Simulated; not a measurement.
# TaF3, a composed functional: a self-consistent calculation at fixed positions

Program: an electronic-structure code (development build), plane waves with its own PAW datasets. The cell is a known structure type with other elements put in, at an estimated volume, with no exact symmetry. It was generated, and needn't be a real material.

## Input

Lengths are in Å, energies in eV and positions fractional. Keys for the starting density, mixing and convergence are left out.

```yaml
crystal:
  lattice:
    - [3.90133314, -0.03279813, 0.00639421]
    - [-0.03279813, 3.88033091, 0.00111082]
    - [0.00639421, 0.00111082, 3.99816156]
  atoms:
    - { symbol: Ta, position: [0.988993, 0.010286, 0.000291] }
    - { symbol: F, position: [0.500119, 0.005025, 0.011241] }
    - { symbol: F, position: [0.998005, 0.509703, 0.957932] }
    - { symbol: F, position: [0.017178, 0.008152, 0.501546] }
kpoints:
  mp_grid: { grid: [5, 5, 5], shift: [0.0, 0.5, 0.0] }
magnetization:
  spin_polarized: false
scf:
  occupations: { method: fermi_dirac, width: 0.0149 }
  lower_state_search: "off"
hamiltonian:
  pseudopotentials: { kind: paw }
  xc:
    exchange: { pbe: { weight: 1.0, kappa: 0.843, mu: 0.2121 } }
    correlation: pbesol
basis:
  ecutwfc: 420
```

## Result

- Free energy: -12365.9461 eV per cell, -3091.4865 eV per atom (its zero depends on the PAW datasets)
- Energy extrapolated to zero smearing: -12365.9454 eV per cell
- Valence electrons: 34
- k-points at the start of the run: 63
- Spin: not polarised

Electrons near each atom are the smooth valence density's integral over a sphere (radii in Å: Ta 1.40, F 0.96). The spheres may overlap, only waves up to 11 Å⁻¹ are summed, and the values aren't ionic charges.

| Atom | Electrons |
|---|---|
| Ta 1 | 12.12 |
| F 2 | 6.84 |
| F 3 | 6.84 |
| F 4 | 6.80 |

Long-wave Fourier components of the smooth valence density, as its integral over the cell times exp(-iG·r), in electrons:

| h k l | d, Å | Re | Im |
|---|---|---|---|
| 0 0 1 | 3.998 | 14.4 | 1.21 |
| 1 0 0 | 3.901 | 14.4 | 0.00 |
| 0 1 0 | 3.880 | 14.4 | -0.67 |
| 1 0 1 | 2.797 | 0.68 | 2.84 |
| 1 0 -1 | 2.788 | 0.69 | -0.72 |
| 0 1 1 | 2.785 | 0.90 | -1.68 |
| 0 1 -1 | 2.784 | 1.09 | 1.72 |
| 1 -1 0 | 2.774 | 0.78 | -0.03 |
| 1 1 0 | 2.728 | 0.67 | -0.37 |
| 1 -1 1 | 2.281 | -8.77 | -0.41 |
| 1 -1 -1 | 2.277 | -8.93 | 1.23 |
| 1 1 1 | 2.256 | -8.77 | 0.27 |
| 1 1 -1 | 2.251 | -8.68 | 1.90 |
| 0 0 2 | 1.999 | 15.0 | 1.36 |

This state isn't known to be the ground state.
